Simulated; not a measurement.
# NiMn3N, r2SCAN: a self-consistent calculation at fixed positions

Program: an electronic-structure code (development build), plane waves with its own PAW datasets. The cell is a slab in vacuum. It was generated, and needn't be a real material.

## Input

Lengths are in Å, energies in eV and positions fractional. Keys for the starting density, mixing and convergence are left out.

```yaml
crystal:
  lattice:
    - [3.754716, 0.0, 0.0]
    - [0.103052, -3.870919, 0.0]
    - [0.0, 0.0, 15.183185]
  atoms:
    - { symbol: Ni, position: [0.006501, 0.01197, 0.064168], spin: 2.0 }
    - { symbol: Mn, position: [0.479584, 0.501041, 0.056925], spin: 4.5 }
    - { symbol: Mn, position: [0.508616, 0.007611, 0.196627], spin: 4.5 }
    - { symbol: Mn, position: [0.981807, 0.518075, 0.201384], spin: 4.5 }
    - { symbol: "N", position: [0.562661, 0.504664, 0.185066] }
kpoints:
  mp_grid: { grid: [5, 5, 1], shift: [0.5, 0.5, 0.0] }
magnetization:
  spin_polarized: true
scf:
  occupations: { method: fermi_dirac }
hamiltonian:
  pseudopotentials: { kind: paw }
  xc: r2scan
basis:
  ecutwfc: 500
```

## Result

- Free energy: -17939.7141 eV per cell, -3587.9428 eV per atom (its zero depends on the PAW datasets)
- Energy extrapolated to zero smearing: -17939.6675 eV per cell
- Valence electrons: 68
- k-points at the start of the run: 13
- Spin: collinear
- Total spin moment of the cell: about 5.3 μB

Electrons near each atom are the smooth valence density's integral over a sphere (radii in Å: Ni 1.38, Mn 1.40, N 1.02). The spheres may overlap, only waves up to 11 Å⁻¹ are summed, and the values aren't ionic charges. The spin moments are the program's own, from other spheres that don't overlap.

| Atom | Electrons | Spin moment, μB |
|---|---|---|
| Ni 1 | 17.38 | 0.63 |
| Mn 2 | 14.20 | 3.59 |
| Mn 3 | 14.64 | 3.24 |
| Mn 4 | 15.30 | -2.54 |
| N 5 | 5.42 | -0.01 |

Long-wave Fourier components of the smooth valence density, as the integral over the cell of the density times exp(-iG·r), in electrons:

| h k l | d, Å | Re | Im |
|---|---|---|---|
| 0 0 1 | 15.183 | 41.4 | -44.6 |
| 0 0 2 | 7.592 | -3.23 | -41.7 |
| 0 0 3 | 5.061 | -13.5 | -10.3 |
| 0 1 0 | 3.871 | -0.57 | -0.17 |
| 0 0 4 | 3.796 | 7.22 | -0.21 |
| 1 0 0 | 3.753 | -0.16 | 1.39 |
| 0 1 1 | 3.751 | 2.08 | 1.14 |
| 0 1 -1 | 3.751 | 1.24 | -2.55 |
| 1 0 1 | 3.644 | 3.75 | 0.60 |
| 1 0 -1 | 3.644 | -1.25 | -2.14 |
| 0 1 2 | 3.449 | 4.24 | -2.36 |
| 0 1 -2 | 3.449 | 4.77 | -0.44 |
| 1 0 2 | 3.365 | 4.44 | -4.18 |
| 1 0 -2 | 3.365 | 2.89 | -3.88 |

This state isn't known to be the ground state.
